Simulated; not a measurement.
# Cd2Sn2Ca, PBE0: a self-consistent calculation at fixed positions

Program: an electronic-structure code (development build), plane waves with its own PAW datasets. The cell is a known structure type with other elements put in, then strained and with its atoms displaced. It was generated, and needn't be a real material.

## Input

Lengths are in Å, energies in eV and positions fractional. Keys for the starting density, mixing and convergence are left out.

```yaml
crystal:
  lattice:
    - [2.324429, 4.039519, 0.002159]
    - [-2.329059, 4.042192, 0.01378]
    - [-0.018991, 0.015037, 7.628161]
  atoms:
    - { symbol: Cd, position: [0.344205, 0.289448, 0.645728] }
    - { symbol: Cd, position: [0.612289, 0.704913, 0.367382] }
    - { symbol: Sn, position: [0.322882, 0.366606, 0.244435] }
    - { symbol: Sn, position: [0.661205, 0.712903, 0.759165] }
    - { symbol: Ca, position: [0.042141, 0.005725, 0.99852] }
kpoints:
  mp_grid: { grid: [3, 3, 1], shift: [0, 0, 0] }
magnetization:
  spin_polarized: false
scf:
  occupations: { method: methfessel_paxton, width: 0.1225 }
hamiltonian:
  pseudopotentials: { kind: paw }
  xc: pbe0
basis:
  ecutwfc: 420
```

## Result

The hybrid ran on the mesh above. Its free energy and density were then corrected to a 5×5×3 mesh, by adding the change that a PBE run showed between the two meshes.

- Free energy: -30388.4098 eV per cell, -6077.6820 eV per atom (its zero depends on the PAW datasets)
- Valence electrons: 78
- k-points at the start of the run: 5
- Spin: not polarised

Electrons near each atom are the smooth valence density's integral over a sphere (radii in Å: Cd 1.40, Sn 1.40, Ca 1.40). The spheres may overlap, only waves up to 11 Å⁻¹ are summed, and the values aren't ionic charges.

| Atom | Electrons |
|---|---|
| Cd 1 | 18.82 |
| Cd 2 | 18.76 |
| Sn 3 | 12.29 |
| Sn 4 | 12.37 |
| Ca 5 | 8.36 |

Long-wave Fourier components of the smooth valence density, as its integral over the cell times exp(-iG·r), in electrons:

| h k l | d, Å | Re | Im |
|---|---|---|---|
| 0 0 1 | 7.628 | -13.9 | 1.05 |
| 1 1 0 | 4.041 | -21.4 | -2.51 |
| 0 1 0 | 4.035 | -10.6 | 1.96 |
| 1 0 0 | 4.031 | -24.1 | -5.16 |
| 0 0 2 | 3.814 | -18.2 | 1.02 |
| 1 1 1 | 3.577 | 12.1 | -6.01 |
| 0 1 1 | 3.576 | 17.0 | 3.59 |
| 1 0 -1 | 3.567 | 17.6 | -1.54 |
| 1 1 -1 | 3.565 | 19.2 | 6.83 |
| 1 0 1 | 3.560 | 19.0 | 0.57 |
| 0 1 -1 | 3.557 | 4.81 | -5.07 |
| 0 1 2 | 2.780 | -12.2 | -0.18 |
| 1 1 2 | 2.779 | 37.7 | -1.75 |
| 1 0 -2 | 2.774 | 34.7 | 3.95 |

This state isn't known to be the ground state.
